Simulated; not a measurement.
# Ba2YCu4O8, PBE +U: a self-consistent calculation at fixed positions

Program: an electronic-structure code (development build), plane waves with its own PAW datasets. The cell matches entry 1559344 of the Crystallography Open Database, at 0.983 times its volume per atom.

## Input

Lengths are in Å, energies in eV and positions fractional. Keys for the starting density, mixing and convergence are left out.

```yaml
crystal:
  lattice:
    - [-3.81148902, 0.0, 0.0]
    - [0.0, -1.9226447, 13.49529564]
    - [0.0, 1.9226447, 13.49529564]
  atoms:
    - { symbol: Ba, position: [0.5, 0.6367, 0.6367], spin: 0.0 }
    - { symbol: Ba, position: [0.5, 0.3633, 0.3633], spin: 0.0 }
    - { symbol: "Y", position: [0.5, 0.5, 0.5], spin: 0.0 }
    - { symbol: Cu, position: [0.0, 0.2123, 0.2123], spin: 1.0 }
    - { symbol: Cu, position: [0.0, 0.7877, 0.7877], spin: 1.0 }
    - { symbol: Cu, position: [0.0, 0.0613, 0.0613], spin: 1.0 }
    - { symbol: Cu, position: [0.0, 0.9387, 0.9387], spin: -1.0 }
    - { symbol: O, position: [0.0, 0.1447, 0.1447], spin: 0.0 }
    - { symbol: O, position: [0.0, 0.8553, 0.8553], spin: 0.0 }
    - { symbol: O, position: [0.5, 0.0526, 0.0526], spin: 0.0 }
    - { symbol: O, position: [0.5, 0.9474, 0.9474], spin: 0.0 }
    - { symbol: O, position: [0.0, 0.5537, 0.5537], spin: 0.0 }
    - { symbol: O, position: [0.0, 0.4463, 0.4463], spin: 0.0 }
    - { symbol: O, position: [0.0, 0.7194, 0.7194], spin: 0.0 }
    - { symbol: O, position: [0.0, 0.2806, 0.2806], spin: 0.0 }
kpoints:
  mp_grid: { grid: [5, 5, 5], shift: [0.0, 0.0, 0.0] }
magnetization:
  spin_polarized: true
scf:
  occupations: { method: cold, width: 0.043 }
hamiltonian:
  pseudopotentials: { kind: paw }
  xc: pbe
  hubbard:
    projectors: all-electron-ortho-atomic
    sites: [{ species: Cu, l: d, u_eff: 1.67 }]
basis:
  ecutwfc: 420
```

## Result

- Free energy: -46791.3375 eV per cell, -3119.4225 eV per atom (its zero depends on the PAW datasets)
- Energy extrapolated to zero smearing: -46791.3371 eV per cell
- Valence electrons: 155
- k-points at the start of the run: 27
- Spin: collinear
- Total spin moment of the cell: about 0.4 μB

Electrons near each atom are the smooth valence density's integral over a sphere (radii in Å: Ba 1.40, Y 1.40, Cu 1.40, O 0.95). The spheres may overlap, only waves up to 11 Å⁻¹ are summed, and the values aren't ionic charges. The spin moments are the program's own, from other spheres that don't overlap.

| Atom | Electrons | Spin moment, μB |
|---|---|---|
| Ba 1 | 7.40 | 0.00 |
| Ba 2 | 7.40 | 0.00 |
| Y 3 | 9.00 | 0.00 |
| Cu 4 | 19.52 | 0.12 |
| Cu 5 | 19.52 | 0.12 |
| Cu 6 | 19.28 | -0.04 |
| Cu 7 | 19.28 | 0.05 |
| O 8 | 5.67 | 0.02 |
| O 9 | 5.67 | 0.02 |
| O 10 | 5.70 | -0.01 |
| O 11 | 5.70 | 0.01 |
| O 12 | 5.70 | -0.01 |
| O 13 | 5.69 | 0.02 |
| O 14 | 5.66 | 0.02 |
| O 15 | 5.66 | 0.03 |

Long-wave Fourier components of the smooth valence density, as its integral over the cell times exp(-iG·r), in electrons:

| h k l | d, Å | Re | Im |
|---|---|---|---|
| 0 1 1 | 13.495 | 6.03 | 0.00 |
| 0 2 2 | 6.748 | 19.4 | 0.00 |
| 0 3 3 | 4.498 | -20.7 | 0.00 |
| 1 0 0 | 3.812 | 66.9 | 0.00 |
| 0 0 1 | 3.807 | 27.9 | 0.00 |
| 0 1 0 | 3.807 | 27.9 | 0.00 |
| 1 1 1 | 3.668 | -22.2 | 0.00 |
| 1 -1 -1 | 3.668 | -22.2 | 0.00 |
| 0 1 2 | 3.536 | -9.82 | 0.00 |
| 0 2 1 | 3.536 | -9.82 | 0.00 |
| 0 4 4 | 3.374 | -38.4 | 0.00 |
| 1 2 2 | 3.319 | 18.5 | 0.00 |
| 1 -2 -2 | 3.319 | 18.5 | 0.00 |
| 0 2 3 | 3.132 | 5.72 | 0.00 |

This state isn't known to be the ground state.
